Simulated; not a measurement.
# B11P12, r2SCAN: a self-consistent calculation at fixed positions

Program: an electronic-structure code (development build), plane waves with its own PAW datasets. The cell is a crystal's, with a point defect. It was generated, and needn't be a real material.

## Input

Lengths are in Å, energies in eV and positions fractional. Keys for the starting density, mixing and convergence are left out.

```yaml
crystal:
  lattice:
    - [0.0, 4.57657123, 4.57657123]
    - [4.57657123, 0.0, 4.57657123]
    - [6.86485684, 6.86485684, 0.0]
  atoms:
    - { symbol: B, position: [0.0, 0.0, 0.333333333] }
    - { symbol: B, position: [0.0, 0.0, 0.666666667] }
    - { symbol: B, position: [0.0, 0.5, 0.0] }
    - { symbol: B, position: [0.0, 0.5, 0.333333333] }
    - { symbol: B, position: [0.0, 0.5, 0.666666667] }
    - { symbol: B, position: [0.5, 0.0, 0.0] }
    - { symbol: B, position: [0.5, 0.0, 0.333333333] }
    - { symbol: B, position: [0.5, 0.0, 0.666666667] }
    - { symbol: B, position: [0.5, 0.5, 0.0] }
    - { symbol: B, position: [0.5, 0.5, 0.333333333] }
    - { symbol: B, position: [0.5, 0.5, 0.666666667] }
    - { symbol: P, position: [0.132428423, 0.132428423, 0.088285616] }
    - { symbol: P, position: [0.125, 0.125, 0.416666667] }
    - { symbol: P, position: [0.132428423, 0.132428423, 0.735143153] }
    - { symbol: P, position: [0.132428423, 0.60271473, 0.088285616] }
    - { symbol: P, position: [0.125, 0.625, 0.416666667] }
    - { symbol: P, position: [0.125, 0.625, 0.75] }
    - { symbol: P, position: [0.60271473, 0.132428423, 0.088285616] }
    - { symbol: P, position: [0.625, 0.125, 0.416666667] }
    - { symbol: P, position: [0.625, 0.125, 0.75] }
    - { symbol: P, position: [0.625, 0.625, 0.083333333] }
    - { symbol: P, position: [0.625, 0.625, 0.416666667] }
    - { symbol: P, position: [0.625, 0.625, 0.75] }
kpoints:
  mp_grid: { grid: [4, 4, 3], shift: [0.5, 0.5, 0.5] }
magnetization:
  spin_polarized: true
  initial_magnetization: 3.0
scf:
  occupations: { method: gaussian, width: 0.0219 }
hamiltonian:
  pseudopotentials: { kind: paw }
  xc: r2scan
basis:
  ecutwfc: 500
```

## Result

- Free energy: -10839.7395 eV per cell, -471.2930 eV per atom (its zero depends on the PAW datasets)
- Energy extrapolated to zero smearing: -10839.7391 eV per cell
- Valence electrons: 93
- k-points at the start of the run: 16
- Spin: collinear
- Total spin moment of the cell: about 0.4 μB

Electrons near each atom are the smooth valence density's integral over a sphere (radii in Å: B 1.15, P 1.39). The spheres may overlap, only waves up to 11 Å⁻¹ are summed, and the values aren't ionic charges. The spin moments are the program's own, from other spheres that don't overlap.

| Atom | Electrons | Spin moment, μB |
|---|---|---|
| B 1 | 3.26 | 0.01 |
| B 2 | 3.26 | 0.00 |
| B 3 | 3.27 | 0.00 |
| B 4 | 3.26 | 0.00 |
| B 5 | 3.25 | 0.00 |
| B 6 | 3.27 | 0.00 |
| B 7 | 3.26 | 0.00 |
| B 8 | 3.25 | 0.00 |
| B 9 | 3.27 | 0.00 |
| B 10 | 3.23 | 0.00 |
| B 11 | 3.23 | 0.00 |
| P 12 | 4.91 | 0.01 |
| P 13 | 5.14 | 0.01 |
| P 14 | 4.97 | 0.07 |
| P 15 | 4.92 | 0.01 |
| P 16 | 5.14 | 0.01 |
| P 17 | 5.14 | 0.00 |
| P 18 | 4.92 | 0.01 |
| P 19 | 5.14 | 0.01 |
| P 20 | 5.14 | 0.00 |
| P 21 | 5.13 | 0.00 |
| P 22 | 5.14 | 0.00 |
| P 23 | 5.14 | 0.00 |

Long-wave Fourier components of the smooth valence density, as its integral over the cell times exp(-iG·r), in electrons:

| h k l | d, Å | Re | Im |
|---|---|---|---|
| 0 0 1 | 7.927 | -3.25 | -0.33 |
| 1 1 1 | 5.605 | -3.08 | 0.49 |
| 1 0 0 | 5.285 | -2.90 | -0.77 |
| 0 1 0 | 5.285 | -2.90 | -0.77 |
| 0 1 1 | 5.285 | -3.29 | -0.10 |
| 1 0 1 | 5.285 | -3.29 | -0.10 |
| 1 1 0 | 4.577 | -3.27 | -0.02 |
| 1 1 2 | 4.577 | -2.68 | 0.67 |
| 0 0 2 | 3.963 | -2.35 | -0.75 |
| 1 0 -1 | 3.845 | -2.18 | -0.27 |
| 0 1 -1 | 3.845 | -2.18 | -0.27 |
| 0 1 2 | 3.845 | -2.85 | -0.02 |
| 1 0 2 | 3.845 | -2.85 | -0.02 |
| 1 -1 0 | 3.236 | -1.40 | 0.00 |

This state isn't known to be the ground state.
